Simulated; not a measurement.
# Pt2Sn4, a composed functional: a self-consistent calculation at fixed positions

Program: an electronic-structure code (development build), plane waves with its own PAW datasets. The cell is a known structure type with other elements put in, at an estimated volume, with no exact symmetry. It was generated, and needn't be a real material.

## Input

Lengths are in Å, energies in eV and positions fractional. Keys for the starting density, mixing and convergence are left out.

```yaml
crystal:
  lattice:
    - [-6.57004067, 3.24711277, 3.24876396]
    - [3.30861496, 0.03370889, 3.26224433]
    - [3.32055768, 3.29642228, 0.02176618]
  atoms:
    - { symbol: Pt, position: [0.990592, 0.026526, 0.016448] }
    - { symbol: Pt, position: [0.496338, 0.50045, 0.496563] }
    - { symbol: Sn, position: [0.117377, 0.396543, 0.352894] }
    - { symbol: Sn, position: [0.618255, 0.891517, 0.866649] }
    - { symbol: Sn, position: [0.366764, 0.166422, 0.082427] }
    - { symbol: Sn, position: [0.873336, 0.624472, 0.642644] }
kpoints:
  mp_grid: { grid: [3, 5, 5], shift: [0.0, 0.0, 0.0] }
magnetization:
  spin_polarized: false
scf:
  occupations: { method: fermi_dirac }
  lower_state_search: "off"
hamiltonian:
  pseudopotentials: { kind: paw }
  xc: { exchange: { pbe: 0.63, rpbe: 0.37 }, correlation: lyp }
basis:
  ecutwfc: 420
```

## Result

- Free energy: -49124.3235 eV per cell, -8187.3872 eV per atom (its zero depends on the PAW datasets)
- Energy extrapolated to zero smearing: -49124.2745 eV per cell
- Valence electrons: 92
- k-points at the start of the run: 38
- Spin: not polarised

Electrons near each atom are the smooth valence density's integral over a sphere (radii in Å: Pt 1.40, Sn 1.40). The spheres may overlap, only waves up to 11 Å⁻¹ are summed, and the values aren't ionic charges.

| Atom | Electrons |
|---|---|
| Pt 1 | 17.10 |
| Pt 2 | 17.07 |
| Sn 3 | 12.28 |
| Sn 4 | 12.27 |
| Sn 5 | 12.27 |
| Sn 6 | 12.29 |

Long-wave Fourier components of the smooth valence density, as its integral over the cell times exp(-iG·r), in electrons:

| h k l | d, Å | Re | Im |
|---|---|---|---|
| 1 0 0 | 7.541 | 0.40 | 0.29 |
| 1 -1 -1 | 3.994 | -1.56 | 4.06 |
| 0 0 1 | 3.954 | 2.99 | 0.61 |
| 0 1 0 | 3.924 | -2.42 | -3.52 |
| 0 1 1 | 3.816 | 25.3 | -3.23 |
| 1 0 -1 | 3.782 | 26.0 | 2.40 |
| 2 0 0 | 3.770 | 26.5 | 2.16 |
| 1 -1 0 | 3.764 | 25.6 | 3.45 |
| 2 -1 -1 | 3.300 | -12.2 | 0.81 |
| 1 0 1 | 3.275 | -10.9 | -4.31 |
| 1 1 0 | 3.253 | -11.3 | 1.95 |
| 1 1 1 | 3.017 | -1.51 | -3.34 |
| 2 0 -1 | 3.001 | 1.90 | 3.36 |
| 2 -1 0 | 2.996 | -2.29 | 0.44 |

This state isn't known to be the ground state.
